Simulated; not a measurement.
# O6Bi2Ag2, PBE0: a self-consistent calculation at fixed positions

Program: an electronic-structure code (development build), plane waves with its own PAW datasets. The cell matches entry 1509237 of the Crystallography Open Database, at 0.979 times its volume per atom.

## Input

Lengths are in Å, energies in eV and positions fractional. Keys for the starting density, mixing and convergence are left out.

```yaml
crystal:
  lattice:
    - [5.600318, 0.0, 0.0]
    - [-2.800159, 4.850019, 0.0]
    - [0.0, -3.233342, 5.333923]
  atoms:
    - { symbol: O, position: [0.5375, 0.479, 0.7815] }
    - { symbol: O, position: [0.3025, 0.84, 0.7815] }
    - { symbol: O, position: [0.9415, 0.244, 0.7815] }
    - { symbol: O, position: [0.4625, 0.521, 0.2185] }
    - { symbol: O, position: [0.6975, 0.16, 0.2185] }
    - { symbol: O, position: [0.0585, 0.756, 0.2185] }
    - { symbol: Bi, position: [0.3404, 0.6808, 0.0212] }
    - { symbol: Bi, position: [0.6596, 0.3192, 0.9788] }
    - { symbol: Ag, position: [0.1312, 0.2624, 0.3936] }
    - { symbol: Ag, position: [0.8688, 0.7376, 0.6064] }
kpoints:
  mp_grid: { grid: [2, 3, 2], shift: [0, 0, 0] }
magnetization:
  spin_polarized: false
scf:
  occupations: { method: cold, width: 0.0229 }
hamiltonian:
  pseudopotentials: { kind: paw }
  xc: pbe0
basis:
  ecutwfc: 420
```

## Result

The hybrid ran on the mesh above. Its free energy and density were then corrected to a 4×4×4 mesh, by adding the change that a PBE run showed between the two meshes.

- Free energy: -43374.2088 eV per cell, -4337.4209 eV per atom (its zero depends on the PAW datasets)
- Valence electrons: 104
- k-points at the start of the run: 8
- Spin: not polarised

Electrons near each atom are the smooth valence density's integral over a sphere (radii in Å: O 0.95, Bi 1.40, Ag 1.40). The spheres may overlap, only waves up to 11 Å⁻¹ are summed, and the values aren't ionic charges.

| Atom | Electrons |
|---|---|
| O 1 | 5.68 |
| O 2 | 5.69 |
| O 3 | 5.69 |
| O 4 | 5.68 |
| O 5 | 5.69 |
| O 6 | 5.69 |
| Bi 7 | 13.14 |
| Bi 8 | 13.14 |
| Ag 9 | 17.91 |
| Ag 10 | 17.91 |

Long-wave Fourier components of the smooth valence density, as its integral over the cell times exp(-iG·r), in electrons:

| h k l | d, Å | Re | Im |
|---|---|---|---|
| 0 0 1 | 5.334 | 3.67 | 0.00 |
| 1 0 0 | 4.641 | 5.93 | 0.00 |
| 1 -1 0 | 4.641 | 5.91 | 0.00 |
| 0 1 -1 | 4.641 | 5.92 | 0.00 |
| 1 0 -1 | 4.147 | -15.2 | 0.00 |
| 1 -1 1 | 4.147 | -15.2 | 0.00 |
| 0 1 0 | 4.147 | -15.2 | 0.00 |
| 0 1 -2 | 3.086 | -33.4 | 0.00 |
| 1 0 1 | 3.086 | -33.4 | 0.00 |
| 1 -1 -1 | 3.086 | -33.4 | 0.00 |
| 2 -1 0 | 2.800 | 26.8 | 0.00 |
| 1 1 -1 | 2.800 | 26.8 | 0.00 |
| 1 -2 1 | 2.800 | 26.8 | 0.00 |
| 1 0 -2 | 2.671 | -15.4 | 0.00 |

This state isn't known to be the ground state.
